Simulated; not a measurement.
# Be3F6, r2SCAN: a self-consistent calculation at fixed positions

Program: an electronic-structure code (development build), plane waves with its own PAW datasets. The cell is a slab in vacuum. It was generated, and needn't be a real material.

## Input

Lengths are in Å, energies in eV and positions fractional. Keys for the starting density, mixing and convergence are left out.

```yaml
crystal:
  lattice:
    - [4.761477, 0.0, 0.0]
    - [2.259498, 7.093551, 0.0]
    - [0.0, 0.0, 12.367093]
  atoms:
    - { symbol: Be, position: [0.221257, 0.675538, 0.231099] }
    - { symbol: Be, position: [0.266195, 0.069649, 0.189465] }
    - { symbol: Be, position: [0.827883, 0.462499, 0.149545] }
    - { symbol: F, position: [0.007651, 0.248366, 0.177413] }
    - { symbol: F, position: [0.551736, 0.543465, 0.207756] }
    - { symbol: F, position: [0.467792, 0.040481, 0.088532] }
    - { symbol: F, position: [0.747358, 0.464165, 0.029955] }
    - { symbol: F, position: [0.006475, 0.593432, 0.172002] }
    - { symbol: F, position: [0.186044, 0.894927, 0.195563] }
kpoints:
  mp_grid: { grid: [4, 3, 1], shift: [0.0, 0.5, 0.0] }
magnetization:
  spin_polarized: false
scf:
  occupations: { method: fermi_dirac, width: 0.014 }
  lower_state_search: "off"
hamiltonian:
  pseudopotentials: { kind: paw }
  xc: r2scan
basis:
  ecutwfc: 500
```

## Result

- Free energy: -5146.6380 eV per cell, -571.8487 eV per atom (its zero depends on the PAW datasets)
- Energy extrapolated to zero smearing: -5146.6380 eV per cell
- Valence electrons: 48
- k-points at the start of the run: 7
- Spin: not polarised

Electrons near each atom are the smooth valence density's integral over a sphere (radii in Å: Be 1.31, F 0.96). The spheres may overlap, only waves up to 11 Å⁻¹ are summed, and the values aren't ionic charges.

| Atom | Electrons |
|---|---|
| Be 1 | 3.82 |
| Be 2 | 5.17 |
| Be 3 | 6.42 |
| F 4 | 6.83 |
| F 5 | 6.86 |
| F 6 | 6.73 |
| F 7 | 6.77 |
| F 8 | 6.85 |
| F 9 | 6.83 |

Long-wave Fourier components of the smooth valence density, as its integral over the cell times exp(-iG·r), in electrons:

| h k l | d, Å | Re | Im |
|---|---|---|---|
| 0 0 1 | 12.367 | 25.7 | -35.0 |
| 0 1 0 | 7.094 | -7.57 | -0.20 |
| 0 0 2 | 6.184 | -11.5 | -29.6 |
| 0 1 1 | 6.153 | -1.91 | 1.82 |
| 0 1 -1 | 6.153 | -5.75 | -6.86 |
| 0 1 2 | 4.661 | 0.29 | -3.75 |
| 0 1 -2 | 4.661 | 2.27 | -6.40 |
| 1 0 0 | 4.537 | 3.17 | 0.16 |
| 1 1 0 | 4.490 | 0.53 | -16.5 |
| 1 0 1 | 4.259 | -4.46 | -1.22 |
| 1 0 -1 | 4.259 | 3.93 | 8.33 |
| 1 1 1 | 4.221 | -13.9 | -11.9 |
| 1 1 -1 | 4.221 | 7.13 | -6.94 |
| 0 0 3 | 4.122 | -19.2 | 0.55 |

This state isn't known to be the ground state.
